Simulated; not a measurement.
# Ge4Rh4Lu4, PBE: a self-consistent calculation at fixed positions

Program: an electronic-structure code (development build), plane waves with its own PAW datasets. The cell is strained, with displaced atoms. It was generated, and needn't be a real material.

## Input

Lengths are in Å, energies in eV and positions fractional. Keys for the starting density, mixing and convergence are left out.

```yaml
crystal:
  lattice:
    - [6.787392, 0.014456, 0.105005]
    - [0.009048, 4.262277, -0.140628]
    - [0.116806, -0.249935, 7.445809]
  atoms:
    - { symbol: Ge, position: [0.81072, 0.243803, 0.594775] }
    - { symbol: Ge, position: [0.703904, 0.782364, 0.102545] }
    - { symbol: Ge, position: [0.312793, 0.249301, 0.874489] }
    - { symbol: Ge, position: [0.210504, 0.774693, 0.389498] }
    - { symbol: Rh, position: [0.155515, 0.226121, 0.538834] }
    - { symbol: Rh, position: [0.356116, 0.810583, 0.043381] }
    - { symbol: Rh, position: [0.663117, 0.232731, 0.927045] }
    - { symbol: Rh, position: [0.84228, 0.768912, 0.42205] }
    - { symbol: Lu, position: [0.517541, 0.319043, 0.283436] }
    - { symbol: Lu, position: [0.98265, 0.721958, 0.785892] }
    - { symbol: Lu, position: [0.002049, 0.297913, 0.219607] }
    - { symbol: Lu, position: [0.511391, 0.756597, 0.699] }
kpoints:
  mp_grid: { grid: [3, 4, 3], shift: [0.0, 0.0, 0.5] }
magnetization:
  spin_polarized: false
scf:
  occupations: { method: fermi_dirac }
  lower_state_search: "off"
hamiltonian:
  pseudopotentials: { kind: paw }
  xc: pbe
basis:
  ecutwfc: 420
```

## Result

- Free energy: -101730.2509 eV per cell, -8477.5209 eV per atom (its zero depends on the PAW datasets)
- Energy extrapolated to zero smearing: -101730.1639 eV per cell
- Valence electrons: 224
- k-points at the start of the run: 19
- Spin: not polarised

Electrons near each atom are the smooth valence density's integral over a sphere (radii in Å: Ge 1.40, Rh 1.40, Lu 1.40). The spheres may overlap, only waves up to 11 Å⁻¹ are summed, and the values aren't ionic charges.

| Atom | Electrons |
|---|---|
| Ge 1 | 13.48 |
| Ge 2 | 13.41 |
| Ge 3 | 13.33 |
| Ge 4 | 13.49 |
| Rh 5 | 16.65 |
| Rh 6 | 16.48 |
| Rh 7 | 16.53 |
| Rh 8 | 16.60 |
| Lu 9 | 22.98 |
| Lu 10 | 22.94 |
| Lu 11 | 23.09 |
| Lu 12 | 23.02 |

Long-wave Fourier components of the smooth valence density, as the integral over the cell of the density times exp(-iG·r), in electrons:

| h k l | d, Å | Re | Im |
|---|---|---|---|
| 0 0 1 | 7.431 | -3.63 | -1.34 |
| 1 0 0 | 6.785 | -1.09 | 7.46 |
| 1 0 1 | 5.091 | -22.6 | -1.32 |
| 1 0 -1 | 4.934 | -21.2 | 4.66 |
| 0 1 0 | 4.255 | -2.60 | 1.26 |
| 0 1 -1 | 3.803 | 29.8 | -7.02 |
| 0 0 2 | 3.715 | -22.8 | 6.58 |
| 1 1 0 | 3.614 | -5.96 | -5.57 |
| 1 -1 0 | 3.595 | -1.21 | -0.61 |
| 0 1 1 | 3.591 | -24.6 | 8.85 |
| 2 0 0 | 3.392 | 22.5 | 1.65 |
| 1 -1 1 | 3.333 | -12.6 | -6.98 |
| 1 0 2 | 3.303 | 9.81 | -1.22 |
| 1 1 -1 | 3.302 | -1.30 | 12.6 |

This state isn't known to be the ground state.
